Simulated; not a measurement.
# Au2Cr2S4, r2SCAN: a self-consistent calculation at fixed positions

Program: an electronic-structure code (development build), plane waves with its own PAW datasets. The cell is disordered. It was generated, and needn't be a real material.

## Input

Lengths are in Å, energies in eV and positions fractional. Keys for the starting density, mixing and convergence are left out.

```yaml
crystal:
  lattice:
    - [4.673636, -0.791829, -0.086658]
    - [-0.20343, 5.722854, 0.833227]
    - [0.829523, 1.045294, 5.91393]
  atoms:
    - { symbol: Au, position: [0.429081, 0.40006, 0.08659] }
    - { symbol: Au, position: [0.456478, 0.875021, 0.435259] }
    - { symbol: Cr, position: [0.757266, 0.034459, 0.830224] }
    - { symbol: Cr, position: [0.004639, 0.60974, 0.828467] }
    - { symbol: S, position: [0.137578, 0.427206, 0.48149] }
    - { symbol: S, position: [0.205405, 0.931365, 0.052779] }
    - { symbol: S, position: [0.000106, 0.05146, 0.379886] }
    - { symbol: S, position: [0.636076, 0.454017, 0.559159] }
kpoints:
  mp_grid: { grid: [4, 4, 3], shift: [0.5, 0.5, 0.0] }
magnetization:
  spin_polarized: false
scf:
  occupations: { method: fermi_dirac }
  lower_state_search: "off"
hamiltonian:
  pseudopotentials: { kind: paw }
  xc: r2scan
basis:
  ecutwfc: 500
```

## Result

- Free energy: -36707.7298 eV per cell, -4588.4662 eV per atom (its zero depends on the PAW datasets)
- Energy extrapolated to zero smearing: -36707.5573 eV per cell
- Valence electrons: 90
- k-points at the start of the run: 24
- Spin: not polarised

Electrons near each atom are the smooth valence density's integral over a sphere (radii in Å: Au 1.40, Cr 1.40, S 1.32). The spheres may overlap, only waves up to 11 Å⁻¹ are summed, and the values aren't ionic charges.

| Atom | Electrons |
|---|---|
| Au 1 | 17.76 |
| Au 2 | 17.85 |
| Cr 3 | 12.76 |
| Cr 4 | 12.82 |
| S 5 | 5.28 |
| S 6 | 5.24 |
| S 7 | 5.30 |
| S 8 | 5.21 |

Long-wave Fourier components of the smooth valence density, as its integral over the cell times exp(-iG·r), in electrons:

| h k l | d, Å | Re | Im |
|---|---|---|---|
| 0 0 1 | 5.696 | 2.70 | 2.94 |
| 0 1 0 | 5.345 | 0.79 | 4.19 |
| 0 1 1 | 4.767 | -16.1 | -10.7 |
| 1 0 0 | 4.582 | -11.2 | -3.57 |
| 1 -1 0 | 3.988 | -5.16 | 5.98 |
| 1 0 1 | 3.889 | -11.1 | 18.0 |
| 1 -1 -1 | 3.446 | 14.8 | 1.86 |
| 0 1 -1 | 3.378 | -6.25 | -8.78 |
| 1 0 -1 | 3.319 | 19.4 | -16.1 |
| 1 1 1 | 3.178 | -4.41 | 19.3 |
| 1 1 0 | 3.125 | -0.63 | 12.2 |
| 1 -1 1 | 3.114 | 12.1 | -20.1 |
| 0 1 2 | 2.953 | -15.4 | 17.4 |
| 0 0 2 | 2.848 | 8.94 | 13.2 |

This state isn't known to be the ground state.
